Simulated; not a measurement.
# F6CsBr, PBE: a self-consistent calculation at fixed positions

Program: an electronic-structure code (development build), plane waves with its own PAW datasets. The cell is strained, with displaced atoms. It was generated, and needn't be a real material.

## Input

Lengths are in Å, energies in eV and positions fractional. Keys for the starting density, mixing and convergence are left out.

```yaml
crystal:
  lattice:
    - [5.220873, 0.062608, -0.064467]
    - [-0.528901, 5.27936, 0.042585]
    - [-0.662577, -0.647043, 5.196531]
  atoms:
    - { symbol: F, position: [0.1204, 0.848829, 0.693792] }
    - { symbol: F, position: [0.686591, 0.095678, 0.827747] }
    - { symbol: F, position: [0.805165, 0.733671, 0.122098] }
    - { symbol: F, position: [0.888501, 0.185603, 0.268823] }
    - { symbol: F, position: [0.29342, 0.935278, 0.201179] }
    - { symbol: F, position: [0.157862, 0.311254, 0.935113] }
    - { symbol: Cs, position: [0.486169, 0.549807, 0.486013] }
    - { symbol: Br, position: [0.998807, 0.987868, 0.977467] }
kpoints:
  mp_grid: { grid: [4, 4, 4], shift: [0.5, 0.0, 0.5] }
magnetization:
  spin_polarized: false
scf:
  occupations: { method: fermi_dirac }
  lower_state_search: "off"
hamiltonian:
  pseudopotentials: { kind: paw }
  xc: pbe
basis:
  ecutwfc: 420
```

## Result

- Free energy: -13298.9923 eV per cell, -1662.3740 eV per atom (its zero depends on the PAW datasets)
- Energy extrapolated to zero smearing: -13298.9923 eV per cell
- Valence electrons: 58
- k-points at the start of the run: 32
- Spin: not polarised

Electrons near each atom are the smooth valence density's integral over a sphere (radii in Å: F 0.96, Cs 1.40, Br 1.40). The spheres may overlap, only waves up to 11 Å⁻¹ are summed, and the values aren't ionic charges.

| Atom | Electrons |
|---|---|
| F 1 | 6.69 |
| F 2 | 6.66 |
| F 3 | 6.66 |
| F 4 | 6.64 |
| F 5 | 6.67 |
| F 6 | 6.65 |
| Cs 7 | 6.69 |
| Br 8 | 7.21 |

Long-wave Fourier components of the smooth valence density, as its integral over the cell times exp(-iG·r), in electrons:

| h k l | d, Å | Re | Im |
|---|---|---|---|
| 0 1 0 | 5.250 | 13.5 | 0.77 |
| 0 0 1 | 5.192 | 11.2 | -2.71 |
| 1 0 0 | 5.143 | 9.81 | -0.27 |
| 1 0 -1 | 3.962 | 5.69 | 2.01 |
| 0 1 -1 | 3.925 | 6.13 | -4.31 |
| 1 -1 0 | 3.880 | 5.02 | 2.27 |
| 1 1 0 | 3.498 | 8.32 | -1.91 |
| 0 1 1 | 3.496 | 8.25 | -3.27 |
| 1 0 1 | 3.408 | 10.5 | 1.24 |
| 1 1 -1 | 3.175 | 0.92 | -0.39 |
| 1 -1 -1 | 3.150 | 2.85 | 4.35 |
| 1 -1 1 | 3.068 | 3.47 | 0.39 |
| 1 1 1 | 2.687 | -21.3 | 3.34 |
| 0 2 0 | 2.625 | -4.83 | 1.60 |

This state isn't known to be the ground state.
